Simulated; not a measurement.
# La2O2F2, PBE: a self-consistent calculation at fixed positions

Program: an electronic-structure code (development build), plane waves with its own PAW datasets. The cell is strained, with displaced atoms. It was generated, and needn't be a real material.

## Input

Lengths are in Å, energies in eV and positions fractional. Keys for the starting density, mixing and convergence are left out.

```yaml
crystal:
  lattice:
    - [4.179244, -0.028483, 0.013585]
    - [-0.028483, 4.159526, 0.004565]
    - [0.019433, 0.00653, 5.995642]
  atoms:
    - { symbol: La, position: [0.02831, 0.474072, 0.760257] }
    - { symbol: La, position: [0.505377, 0.994941, 0.176874] }
    - { symbol: O, position: [0.99665, 0.011281, 0.465694] }
    - { symbol: O, position: [0.551478, 0.555138, 0.522463] }
    - { symbol: F, position: [0.015186, 0.943926, 0.024472] }
    - { symbol: F, position: [0.512402, 0.481405, 0.002865] }
kpoints:
  mp_grid: { grid: [4, 4, 3], shift: [0.0, 0.5, 0.5] }
magnetization:
  spin_polarized: false
scf:
  occupations: { method: methfessel_paxton, width: 0.0137 }
  lower_state_search: "off"
hamiltonian:
  pseudopotentials: { kind: paw }
  xc: pbe
basis:
  ecutwfc: 420
```

## Result

- Free energy: -15259.3511 eV per cell, -2543.2252 eV per atom (its zero depends on the PAW datasets)
- Energy extrapolated to zero smearing: -15259.3511 eV per cell
- Valence electrons: 48
- k-points at the start of the run: 24
- Spin: not polarised

Electrons near each atom are the smooth valence density's integral over a sphere (radii in Å: La 1.40, O 0.95, F 0.96). The spheres may overlap, only waves up to 11 Å⁻¹ are summed, and the values aren't ionic charges.

| Atom | Electrons |
|---|---|
| La 1 | 8.16 |
| La 2 | 8.23 |
| O 3 | 5.50 |
| O 4 | 5.50 |
| F 5 | 6.78 |
| F 6 | 6.78 |

Long-wave Fourier components of the smooth valence density, as its integral over the cell times exp(-iG·r), in electrons:

| h k l | d, Å | Re | Im |
|---|---|---|---|
| 0 0 1 | 5.995 | 5.56 | -0.74 |
| 1 0 0 | 4.179 | 0.17 | 0.82 |
| 0 1 0 | 4.159 | 0.06 | 2.05 |
| 1 0 1 | 3.439 | -1.40 | 5.06 |
| 0 1 1 | 3.421 | 2.18 | -11.7 |
| 1 0 -1 | 3.418 | -2.87 | -8.44 |
| 0 1 -1 | 3.414 | 0.34 | 11.8 |
| 0 0 2 | 2.998 | 12.8 | -3.93 |
| 1 -1 0 | 2.968 | 11.6 | -1.31 |
| 1 1 0 | 2.928 | 10.9 | -1.37 |
| 1 -1 1 | 2.663 | -1.41 | -4.72 |
| 1 -1 -1 | 2.657 | 1.03 | -2.26 |
| 1 1 1 | 2.637 | 1.59 | 2.65 |
| 1 1 -1 | 2.625 | 0.64 | 5.79 |

This state isn't known to be the ground state.
